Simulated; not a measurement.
# Pr2Ni4Si4, PBE: a self-consistent calculation at fixed positions

Program: an electronic-structure code (development build), plane waves with its own PAW datasets. The cell is strained, with displaced atoms. It was generated, and needn't be a real material.

## Input

Lengths are in Å, energies in eV and positions fractional. Keys for the starting density, mixing and convergence are left out.

```yaml
crystal:
  lattice:
    - [-2.134254, 6.144941, 4.827608]
    - [4.130903, -0.044631, -0.00156]
    - [2.044992, 1.962221, -4.756567]
  atoms:
    - { symbol: Pr, position: [0.998636, 0.040535, 0.949771], spin: 2.0 }
    - { symbol: Pr, position: [0.52685, 0.012696, 0.518886], spin: 2.0 }
    - { symbol: Ni, position: [0.342144, 0.244088, 0.882749], spin: 2.0 }
    - { symbol: Ni, position: [0.862406, 0.202133, 0.417971], spin: 2.0 }
    - { symbol: Ni, position: [0.106023, 0.677044, 0.600616], spin: 2.0 }
    - { symbol: Ni, position: [0.632869, 0.762455, 0.118264], spin: 2.0 }
    - { symbol: Si, position: [0.183805, 0.391619, 0.428095], spin: 0.0 }
    - { symbol: Si, position: [0.703354, 0.355351, 0.968056], spin: 0.0 }
    - { symbol: Si, position: [0.266961, 0.549933, 0.078071], spin: 0.0 }
    - { symbol: Si, position: [0.807007, 0.681659, 0.57347], spin: 0.0 }
kpoints:
  mp_grid: { grid: [3, 5, 4], shift: [0.5, 0.5, 0.0] }
magnetization:
  spin_polarized: true
scf:
  occupations: { method: fermi_dirac }
hamiltonian:
  pseudopotentials: { kind: paw }
  xc: pbe
basis:
  ecutwfc: 420
```

## Result

- Free energy: -39775.8898 eV per cell, -3977.5890 eV per atom (its zero depends on the PAW datasets)
- Energy extrapolated to zero smearing: -39775.6428 eV per cell
- Valence electrons: 114
- k-points at the start of the run: 31
- Spin: collinear
- Total spin moment of the cell: about 3.7 μB

Electrons near each atom are the smooth valence density's integral over a sphere (radii in Å: Pr 1.40, Ni 1.38, Si 1.40). The spheres may overlap, only waves up to 11 Å⁻¹ are summed, and the values aren't ionic charges. The spin moments are the program's own, from other spheres that don't overlap.

| Atom | Electrons | Spin moment, μB |
|---|---|---|
| Pr 1 | 10.65 | 1.72 |
| Pr 2 | 10.47 | 1.90 |
| Ni 3 | 17.75 | -0.06 |
| Ni 4 | 18.19 | -0.04 |
| Ni 5 | 17.99 | -0.03 |
| Ni 6 | 17.78 | -0.04 |
| Si 7 | 3.96 | -0.01 |
| Si 8 | 3.63 | -0.01 |
| Si 9 | 3.82 | -0.01 |
| Si 10 | 4.14 | -0.01 |

Long-wave Fourier components of the smooth valence density, as its integral over the cell times exp(-iG·r), in electrons:

| h k l | d, Å | Re | Im |
|---|---|---|---|
| 1 0 0 | 7.508 | 5.08 | 2.72 |
| 0 0 1 | 4.963 | -3.41 | 4.83 |
| 1 0 -1 | 4.773 | -43.7 | -10.5 |
| 1 -1 -1 | 3.791 | 20.7 | -2.25 |
| 0 1 0 | 3.790 | 9.09 | -3.76 |
| 2 0 0 | 3.754 | 2.07 | -4.08 |
| 1 0 1 | 3.707 | 4.95 | 0.17 |
| 1 -1 0 | 3.639 | 1.14 | 11.6 |
| 0 1 1 | 3.578 | 6.68 | -3.58 |
| 2 0 -1 | 3.478 | -2.93 | -3.53 |
| 2 -1 -1 | 3.219 | 0.53 | -7.34 |
| 1 1 0 | 3.175 | -8.10 | 8.19 |
| 2 -1 0 | 2.925 | -38.2 | 0.66 |
| 1 1 1 | 2.862 | -36.0 | -13.3 |

This state isn't known to be the ground state. An open f shell has many self-consistent states, and a run often ends in a higher one.
